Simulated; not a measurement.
# SeTm, r2SCAN with spin-orbit coupling: a self-consistent calculation at fixed positions

Program: an electronic-structure code (development build), plane waves with its own PAW datasets. The cell is a known structure type with other elements put in, at an estimated volume. It was generated, and needn't be a real material.

## Input

Lengths are in Å, energies in eV and positions fractional. Keys for the starting density, mixing and convergence are left out.

```yaml
crystal:
  lattice:
    - [0.0, 2.792209, 2.792209]
    - [2.792209, 0.0, 2.792209]
    - [2.792209, 2.792209, 0.0]
  atoms:
    - { symbol: Se, position: [0.5, 0.5, 0.5] }
    - { symbol: Tm, position: [0.0, 0.0, 0.0], spin: 2, spin_axis: [0.70711, 0.70711, 0.0] }
kpoints:
  mp_grid: { grid: [6, 6, 6], shift: [0.0, 0.0, 0.0] }
magnetization:
  noncollinear: true
  spin_orbit: true
scf:
  occupations: { method: fermi_dirac, width: 0.097 }
hamiltonian:
  pseudopotentials: { kind: paw_fr }
  xc: r2scan
basis:
  ecutwfc: 500
```

## Result

- Free energy: -18379.1038 eV per cell, -9189.5519 eV per atom (its zero depends on the PAW datasets)
- Energy extrapolated to zero smearing: -18379.0677 eV per cell
- Valence electrons: 39
- k-points at the start of the run: 46
- Spin: spinor wavefunctions
- Total spin moment of the cell: about (0.9, 0.9, 0.0) μB

Electrons near each atom are the smooth valence density's integral over a sphere (radii in Å: Se 1.40, Tm 1.40). The spheres may overlap, only waves up to 11 Å⁻¹ are summed, and the values aren't ionic charges. The spin moments are the program's own, under a smooth weight round each atom that overlaps its neighbours', so an atom can show some of a neighbour's spin and they needn't add up to the total.

| Atom | Electrons | Spin moment (x, y, z), μB |
|---|---|---|
| Se 1 | 15.30 | -0.01, -0.01, 0.00 |
| Tm 2 | 20.88 | 0.89, 0.89, 0.00 |

Long-wave Fourier components of the smooth valence density, as its integral over the cell times exp(-iG·r), in electrons:

| h k l | d, Å | Re | Im |
|---|---|---|---|
| 0 0 1 | 3.224 | 4.94 | 0.00 |
| 0 1 0 | 3.224 | 4.94 | 0.00 |
| 1 0 0 | 3.224 | 4.94 | 0.00 |
| 1 1 1 | 3.224 | 4.94 | 0.00 |
| 0 1 1 | 2.792 | 25.5 | 0.00 |
| 1 0 1 | 2.792 | 25.5 | 0.00 |
| 1 1 0 | 2.792 | 25.5 | 0.00 |
| 0 1 -1 | 1.974 | 19.1 | 0.00 |
| 1 0 -1 | 1.974 | 19.1 | 0.00 |
| 1 1 2 | 1.974 | 19.1 | 0.00 |
| 1 2 1 | 1.974 | 19.1 | 0.00 |
| 1 -1 0 | 1.974 | 19.1 | 0.00 |
| 2 1 1 | 1.974 | 19.1 | 0.00 |
| 0 1 2 | 1.684 | 3.22 | 0.00 |

This state isn't known to be the ground state. An open f shell has many self-consistent states, and a run often ends in a higher one.
